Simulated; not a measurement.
# Er2Sr2Cu2Se6, a composed functional: a self-consistent calculation at fixed positions

Program: an electronic-structure code (development build), plane waves with its own PAW datasets. The cell is a known structure type with other elements put in, at an estimated volume. It was generated, and needn't be a real material.

## Input

Lengths are in Å, energies in eV and positions fractional. Keys for the starting density, mixing and convergence are left out.

```yaml
crystal:
  lattice:
    - [4.068675, 0.0, 0.0]
    - [2.034337, -6.715916, 0.0]
    - [0.0, 0.0, -10.462431]
  atoms:
    - { symbol: Er, position: [0.0, 0.0, 0.0] }
    - { symbol: Er, position: [0.0, 0.0, 0.5] }
    - { symbol: Sr, position: [0.74764, 0.50472, 0.75] }
    - { symbol: Sr, position: [0.25236, 0.49528, 0.25] }
    - { symbol: Cu, position: [0.47116, 0.05768, 0.75] }
    - { symbol: Cu, position: [0.52884, 0.94232, 0.25] }
    - { symbol: Se, position: [0.3642, 0.2716, 0.9342] }
    - { symbol: Se, position: [0.6358, 0.7284, 0.4342] }
    - { symbol: Se, position: [0.6358, 0.7284, 0.0658] }
    - { symbol: Se, position: [0.3642, 0.2716, 0.5658] }
    - { symbol: Se, position: [0.0755, 0.849, 0.75] }
    - { symbol: Se, position: [0.9245, 0.151, 0.25] }
kpoints:
  mp_grid: { grid: [5, 3, 2], shift: [0.0, 0.0, 0.0] }
magnetization:
  spin_polarized: false
scf:
  occupations: { method: fermi_dirac }
  lower_state_search: "off"
hamiltonian:
  pseudopotentials: { kind: paw }
  xc: { exchange: { rpw86: 0.83, slater: 0.17 }, correlation: lyp }
basis:
  ecutwfc: 420
```

## Result

- Free energy: -77397.1933 eV per cell, -6449.7661 eV per atom (its zero depends on the PAW datasets)
- Energy extrapolated to zero smearing: -77396.6117 eV per cell
- Valence electrons: 198
- k-points at the start of the run: 16
- Spin: not polarised

Electrons near each atom are the smooth valence density's integral over a sphere (radii in Å: Er 1.40, Sr 1.40, Cu 1.40, Se 1.40). The spheres may overlap, only waves up to 11 Å⁻¹ are summed, and the values aren't ionic charges.

| Atom | Electrons |
|---|---|
| Er 1 | 20.03 |
| Er 2 | 20.03 |
| Sr 3 | 8.04 |
| Sr 4 | 8.04 |
| Cu 5 | 18.67 |
| Cu 6 | 18.67 |
| Se 7 | 15.14 |
| Se 8 | 15.14 |
| Se 9 | 15.14 |
| Se 10 | 15.14 |
| Se 11 | 15.20 |
| Se 12 | 15.20 |

Long-wave Fourier components of the smooth valence density, as its integral over the cell times exp(-iG·r), in electrons:

| h k l | d, Å | Re | Im |
|---|---|---|---|
| 0 1 0 | 6.716 | 65.8 | 0.00 |
| 0 1 1 | 5.652 | 11.5 | 0.00 |
| 0 1 -1 | 5.652 | -11.5 | 0.00 |
| 0 0 2 | 5.231 | -1.66 | 0.00 |
| 0 1 2 | 4.127 | -3.54 | 0.00 |
| 0 1 -2 | 4.127 | -3.54 | 0.00 |
| 1 0 0 | 3.894 | -9.09 | 0.00 |
| 1 1 0 | 3.894 | -9.09 | 0.00 |
| 1 0 1 | 3.649 | 20.5 | 0.00 |
| 1 0 -1 | 3.649 | -20.5 | 0.00 |
| 1 1 1 | 3.649 | -20.5 | 0.00 |
| 1 1 -1 | 3.649 | 20.5 | 0.00 |
| 0 2 0 | 3.358 | 11.6 | 0.00 |
| 0 2 1 | 3.197 | -6.10 | 0.00 |

This state isn't known to be the ground state.
